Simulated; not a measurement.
# F8Tb2Ta2, r2SCAN: a self-consistent calculation at fixed positions

Program: an electronic-structure code (development build), plane waves with its own PAW datasets. The cell is a known structure type with other elements put in, at an estimated volume. It was generated, and needn't be a real material.

## Input

Lengths are in Å, energies in eV and positions fractional. Keys for the starting density, mixing and convergence are left out.

```yaml
crystal:
  lattice:
    - [-3.835934, 3.835934, 3.385279]
    - [3.835934, -3.835934, 3.385279]
    - [3.835934, 3.835934, -3.385279]
  atoms:
    - { symbol: F, position: [0.54, 0.35, 0.19] }
    - { symbol: F, position: [0.1, 0.41, 0.31] }
    - { symbol: F, position: [0.16, 0.35, 0.81] }
    - { symbol: F, position: [0.1, 0.79, 0.69] }
    - { symbol: F, position: [0.21, 0.9, 0.31] }
    - { symbol: F, position: [0.65, 0.46, 0.81] }
    - { symbol: F, position: [0.59, 0.9, 0.69] }
    - { symbol: F, position: [0.65, 0.84, 0.19] }
    - { symbol: Tb, position: [0.0, 0.0, 0.0] }
    - { symbol: Tb, position: [0.75, 0.25, 0.5] }
    - { symbol: Ta, position: [0.5, 0.5, 0.0] }
    - { symbol: Ta, position: [0.25, 0.75, 0.5] }
kpoints:
  mp_grid: { grid: [4, 4, 4], shift: [0.5, 0.5, 0.5] }
magnetization:
  spin_polarized: false
scf:
  occupations: { method: gaussian, width: 0.1245 }
  lower_state_search: standard
hamiltonian:
  pseudopotentials: { kind: paw }
  xc: r2scan
total_charge: -1
basis:
  ecutwfc: 500
```

## Result

- Free energy: -46256.1069 eV per cell, -3854.6756 eV per atom (its zero depends on the PAW datasets)
- Energy extrapolated to zero smearing: -46256.0195 eV per cell
- Valence electrons: 121
- k-points at the start of the run: 32 (the crystal's symmetry wasn't imposed)
- Spin: not polarised

Electrons near each atom are the smooth valence density's integral over a sphere (radii in Å: F 0.96, Tb 1.40, Ta 1.40). The spheres may overlap, only waves up to 11 Å⁻¹ are summed, and the values aren't ionic charges.

| Atom | Electrons |
|---|---|
| F 1 | 6.89 |
| F 2 | 6.89 |
| F 3 | 6.89 |
| F 4 | 6.89 |
| F 5 | 6.89 |
| F 6 | 6.89 |
| F 7 | 6.89 |
| F 8 | 6.89 |
| Tb 9 | 16.96 |
| Tb 10 | 16.96 |
| Ta 11 | 13.23 |
| Ta 12 | 13.23 |

Long-wave Fourier components of the smooth valence density, as its integral over the cell times exp(-iG·r), in electrons:

| h k l | d, Å | Re | Im |
|---|---|---|---|
| 0 1 0 | 5.076 | 1.84 | -1.84 |
| 0 1 -1 | 5.076 | 1.85 | 1.85 |
| 1 0 0 | 5.076 | 1.83 | 1.83 |
| 1 0 -1 | 5.076 | 1.84 | -1.84 |
| 1 -1 1 | 3.836 | 50.5 | 0.00 |
| 1 -1 -1 | 3.836 | 50.5 | 0.00 |
| 0 1 1 | 3.060 | -2.14 | -2.14 |
| 0 1 -2 | 3.060 | -2.15 | 2.15 |
| 1 0 1 | 3.060 | -2.14 | 2.14 |
| 1 0 -2 | 3.060 | -2.14 | -2.14 |
| 1 -2 0 | 3.060 | -2.14 | 2.14 |
| 1 -2 1 | 3.060 | -2.15 | -2.15 |
| 2 -1 0 | 3.060 | -2.14 | 2.14 |
| 2 -1 -1 | 3.060 | -2.14 | -2.14 |

This state isn't known to be the ground state.
